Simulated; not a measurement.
# CrCl6, r2SCAN: a self-consistent calculation at fixed positions

Program: an electronic-structure code (development build), plane waves with its own PAW datasets. The system is an isolated atom, molecule or cluster in a periodic box.

## Input

Lengths are in Å, energies in eV and positions fractional. Keys for the starting density, mixing and convergence are left out.

```yaml
crystal:
  lattice:
    - [16.126114, 0.0, 0.0]
    - [0.0, 16.126114, 0.0]
    - [0.0, 0.0, 16.126114]
  atoms:
    - { symbol: Cr, position: [0.5, 0.5, 0.5] }
    - { symbol: Cl, position: [0.645586487, 0.5, 0.5] }
    - { symbol: Cl, position: [0.5, 0.645586487, 0.5] }
    - { symbol: Cl, position: [0.354413513, 0.5, 0.5] }
    - { symbol: Cl, position: [0.5, 0.354413513, 0.5] }
    - { symbol: Cl, position: [0.5, 0.5, 0.645586487] }
    - { symbol: Cl, position: [0.5, 0.5, 0.354413513] }
kpoints:
  mp_grid: { grid: [1, 1, 1], shift: [0.0, 0.0, 0.0] }
magnetization:
  spin_polarized: false
scf:
  occupations: { method: fermi_dirac }
  lower_state_search: "off"
hamiltonian:
  pseudopotentials: { kind: paw }
  xc: r2scan
basis:
  ecutwfc: 500
```

## Result

- Free energy: -9886.5042 eV per cell, -1412.3577 eV per atom (its zero depends on the PAW datasets)
- Energy extrapolated to zero smearing: -9886.3512 eV per cell
- Valence electrons: 56
- k-points at the start of the run: 1
- Spin: not polarised

Electrons near each atom are the smooth valence density's integral over a sphere (radii in Å: Cr 1.40, Cl 1.28). The spheres may overlap, only waves up to 11 Å⁻¹ are summed, and the values aren't ionic charges.

| Atom | Electrons |
|---|---|
| Cr 1 | 13.22 |
| Cl 2 | 6.07 |
| Cl 3 | 6.07 |
| Cl 4 | 6.07 |
| Cl 5 | 6.07 |
| Cl 6 | 6.07 |
| Cl 7 | 6.07 |

Long-wave Fourier components of the smooth valence density, as its integral over the cell times exp(-iG·r), in electrons:

| h k l | d, Å | Re | Im |
|---|---|---|---|
| 0 0 1 | 16.126 | -49.3 | 0.00 |
| 0 1 0 | 16.126 | -49.3 | 0.00 |
| 1 0 0 | 16.126 | -49.3 | 0.00 |
| 0 1 1 | 11.403 | 43.0 | 0.00 |
| 0 1 -1 | 11.403 | 43.0 | 0.00 |
| 1 0 1 | 11.403 | 43.0 | 0.00 |
| 1 0 -1 | 11.403 | 43.0 | 0.00 |
| 1 1 0 | 11.403 | 43.0 | 0.00 |
| 1 -1 0 | 11.403 | 43.0 | 0.00 |
| 1 1 1 | 9.310 | -37.0 | 0.00 |
| 1 1 -1 | 9.310 | -37.0 | 0.00 |
| 1 -1 1 | 9.310 | -37.0 | 0.00 |
| 1 -1 -1 | 9.310 | -37.0 | 0.00 |
| 0 0 2 | 8.063 | 35.0 | 0.00 |

This state isn't known to be the ground state.
